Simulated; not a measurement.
# Br4Sb2, Hartree-Fock: a self-consistent calculation at fixed positions

Program: an electronic-structure code (development build), plane waves with its own PAW datasets. The cell is a known structure type with other elements put in, at an estimated volume. It was generated, and needn't be a real material.

## Input

Lengths are in Å, energies in eV and positions fractional. Keys for the starting density, mixing and convergence are left out.

```yaml
crystal:
  lattice:
    - [6.690777, 0.0, 0.0]
    - [0.0, 6.982432, 0.0]
    - [0.0, 0.0, 4.412417]
  atoms:
    - { symbol: Br, position: [0.275, 0.325, 0.0] }
    - { symbol: Br, position: [0.725, 0.675, 0.0] }
    - { symbol: Br, position: [0.775, 0.175, 0.5] }
    - { symbol: Br, position: [0.225, 0.825, 0.5] }
    - { symbol: Sb, position: [0.0, 0.0, 0.0] }
    - { symbol: Sb, position: [0.5, 0.5, 0.5] }
kpoints:
  mp_grid: { grid: [2, 2, 2], shift: [0, 0, 0] }
magnetization:
  spin_polarized: false
scf:
  occupations: { method: fermi_dirac }
hamiltonian:
  pseudopotentials: { kind: paw }
  xc: hf
total_charge: 2
basis:
  ecutwfc: 420
```

## Result

The hybrid ran on the mesh above. Its free energy and density were then corrected to a 3×3×4 mesh, by adding the change that a PBE run showed between the two meshes.

- Free energy: -23834.2513 eV per cell, -3972.3752 eV per atom (its zero depends on the PAW datasets)
- Valence electrons: 56
- k-points at the start of the run: 8
- Spin: not polarised

Electrons near each atom are the smooth valence density's integral over a sphere (radii in Å: Br 1.40, Sb 1.40). The spheres may overlap, only waves up to 11 Å⁻¹ are summed, and the values aren't ionic charges.

| Atom | Electrons |
|---|---|
| Br 1 | 6.01 |
| Br 2 | 6.01 |
| Br 3 | 6.01 |
| Br 4 | 6.01 |
| Sb 5 | 12.27 |
| Sb 6 | 12.27 |

Long-wave Fourier components of the smooth valence density, as its integral over the cell times exp(-iG·r), in electrons:

| h k l | d, Å | Re | Im |
|---|---|---|---|
| 1 1 0 | 4.831 | 23.8 | 0.00 |
| 1 -1 0 | 4.831 | 23.8 | 0.00 |
| 0 1 1 | 3.730 | 12.7 | 0.00 |
| 0 1 -1 | 3.730 | 12.7 | 0.00 |
| 1 0 1 | 3.683 | 17.2 | 0.00 |
| 1 0 -1 | 3.683 | 17.2 | 0.00 |
| 0 2 0 | 3.491 | 10.8 | 0.00 |
| 2 0 0 | 3.345 | 5.93 | 0.00 |
| 1 1 1 | 3.258 | -11.5 | 0.00 |
| 1 1 -1 | 3.258 | -11.5 | 0.00 |
| 1 -1 1 | 3.258 | 11.5 | 0.00 |
| 1 -1 -1 | 3.258 | 11.5 | 0.00 |
| 1 2 0 | 3.095 | 9.54 | 0.00 |
| 1 -2 0 | 3.095 | -9.54 | 0.00 |

This state isn't known to be the ground state.
